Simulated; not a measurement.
# SbNaF5, PBE: a self-consistent calculation at fixed positions

Program: an electronic-structure code (development build), plane waves with its own PAW datasets. The cell is a crystal's, with a point defect. It was generated, and needn't be a real material.

## Input

Lengths are in Å, energies in eV and positions fractional. Keys for the starting density, mixing and convergence are left out.

```yaml
crystal:
  lattice:
    - [-0.000197, 4.142004, 4.141982]
    - [4.142147, -0.000201, 4.141986]
    - [4.141984, 4.141845, -3.9e-05]
  atoms:
    - { symbol: Sb, position: [0.001286, 0.016071, 0.998784] }
    - { symbol: Na, position: [0.490186, 0.502253, 0.518231] }
    - { symbol: F, position: [0.775021, 0.224489, 0.236107] }
    - { symbol: F, position: [0.210516, 0.784116, 0.218379] }
    - { symbol: F, position: [0.220231, 0.774322, 0.780841] }
    - { symbol: F, position: [0.228332, 0.237112, 0.765997] }
    - { symbol: F, position: [0.771728, 0.765654, 0.233281] }
kpoints:
  mp_grid: { grid: [4, 4, 4], shift: [0.0, 0.0, 0.0] }
magnetization:
  spin_polarized: false
scf:
  occupations: { method: gaussian, width: 0.0156 }
  lower_state_search: "off"
hamiltonian:
  pseudopotentials: { kind: paw }
  xc: pbe
basis:
  ecutwfc: 420
```

## Result

- Free energy: -12014.0554 eV per cell, -1716.2936 eV per atom (its zero depends on the PAW datasets)
- Energy extrapolated to zero smearing: -12014.0549 eV per cell
- Valence electrons: 59
- k-points at the start of the run: 36
- Spin: not polarised

Electrons near each atom are the smooth valence density's integral over a sphere (radii in Å: Sb 1.40, Na 1.40, F 0.96). The spheres may overlap, only waves up to 11 Å⁻¹ are summed, and the values aren't ionic charges.

| Atom | Electrons |
|---|---|
| Sb 1 | 14.41 |
| Na 2 | 8.35 |
| F 3 | 6.77 |
| F 4 | 6.82 |
| F 5 | 6.75 |
| F 6 | 6.77 |
| F 7 | 6.71 |

Long-wave Fourier components of the smooth valence density, as its integral over the cell times exp(-iG·r), in electrons:

| h k l | d, Å | Re | Im |
|---|---|---|---|
| 0 1 0 | 4.783 | 8.22 | 5.30 |
| 1 0 0 | 4.783 | 9.30 | -6.72 |
| 0 0 1 | 4.783 | 8.19 | -5.46 |
| 1 1 1 | 4.783 | 8.38 | -6.88 |
| 0 1 1 | 4.142 | 24.6 | -1.52 |
| 1 0 1 | 4.142 | 37.3 | -3.39 |
| 1 1 0 | 4.142 | 24.4 | -0.24 |
| 1 -1 0 | 2.929 | 10.8 | -1.05 |
| 1 0 -1 | 2.929 | -0.35 | 0.62 |
| 1 2 1 | 2.929 | -0.62 | -1.68 |
| 0 1 -1 | 2.929 | 10.2 | 2.55 |
| 2 1 1 | 2.929 | 10.6 | -3.52 |
| 1 1 2 | 2.929 | 10.5 | -3.30 |
| 1 -1 -1 | 2.498 | -0.21 | -5.48 |

This state isn't known to be the ground state.
